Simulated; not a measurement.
# P3Ag3Ca3, a composed functional: a self-consistent calculation at fixed positions

Program: an electronic-structure code (development build), plane waves with its own PAW datasets. The cell is strained, with displaced atoms. It was generated, and needn't be a real material.

## Input

Lengths are in Å, energies in eV and positions fractional. Keys for the starting density, mixing and convergence are left out.

```yaml
crystal:
  lattice:
    - [7.126036, 0.040573, 0.134281]
    - [-3.527881, 6.206738, -0.085507]
    - [0.079558, -0.012565, 4.348504]
  atoms:
    - { symbol: P, position: [0.332043, 0.682092, 0.058278] }
    - { symbol: P, position: [0.691574, 0.346781, 0.978172] }
    - { symbol: Ag, position: [0.256475, 0.999502, 0.99795] }
    - { symbol: Ag, position: [0.745577, 0.70472, 0.976076] }
    - { symbol: Ag, position: [0.977045, 0.215007, 0.034798] }
    - { symbol: Ca, position: [0.588322, 0.997629, 0.518649] }
    - { symbol: Ca, position: [0.395987, 0.382286, 0.500245] }
    - { symbol: Ca, position: [0.029098, 0.616, 0.498152] }
    - { symbol: P, position: [0.005463, 0.008609, 0.511153] }
kpoints:
  mp_grid: { grid: [3, 3, 4], shift: [0.0, 0.0, 0.0] }
magnetization:
  spin_polarized: false
scf:
  occupations: { method: tetrahedron }
  lower_state_search: "off"
hamiltonian:
  pseudopotentials: { kind: paw }
  xc:
    exchange: { pbe: { weight: 1.0, kappa: 0.712, mu: 0.1751 } }
    correlation: pbesol
basis:
  ecutwfc: 420
```

## Result

- Free energy: -30367.1878 eV per cell, -3374.1320 eV per atom (its zero depends on the PAW datasets)
- Valence electrons: 102
- k-points at the start of the run: 19
- Spin: not polarised

Electrons near each atom are the smooth valence density's integral over a sphere (radii in Å: P 1.39, Ag 1.40, Ca 1.40). The spheres may overlap, only waves up to 11 Å⁻¹ are summed, and the values aren't ionic charges.

| Atom | Electrons |
|---|---|
| P 1 | 4.43 |
| P 2 | 4.50 |
| Ag 3 | 18.07 |
| Ag 4 | 18.09 |
| Ag 5 | 18.05 |
| Ca 6 | 8.46 |
| Ca 7 | 8.45 |
| Ca 8 | 8.50 |
| P 9 | 4.44 |

Long-wave Fourier components of the smooth valence density, as the integral over the cell of the density times exp(-iG·r), in electrons:

| h k l | d, Å | Re | Im |
|---|---|---|---|
| 0 1 0 | 6.227 | 12.0 | 0.00 |
| 1 0 0 | 6.213 | 10.8 | 0.37 |
| 1 -1 0 | 6.152 | 10.5 | -4.91 |
| 0 0 1 | 4.346 | 27.2 | -0.57 |
| 1 0 1 | 3.611 | 9.21 | 0.57 |
| 1 -1 1 | 3.610 | 17.5 | -1.87 |
| 1 1 0 | 3.604 | -9.75 | -18.1 |
| 0 1 -1 | 3.574 | 15.2 | 0.08 |
| 1 -2 0 | 3.569 | -21.7 | -6.92 |
| 2 -1 0 | 3.561 | -13.0 | 17.1 |
| 0 1 1 | 3.554 | 7.58 | 0.24 |
| 1 0 -1 | 3.513 | 15.2 | 7.12 |
| 1 -1 -1 | 3.492 | 8.69 | -5.33 |
| 0 2 0 | 3.113 | -2.89 | -12.1 |

This state isn't known to be the ground state.
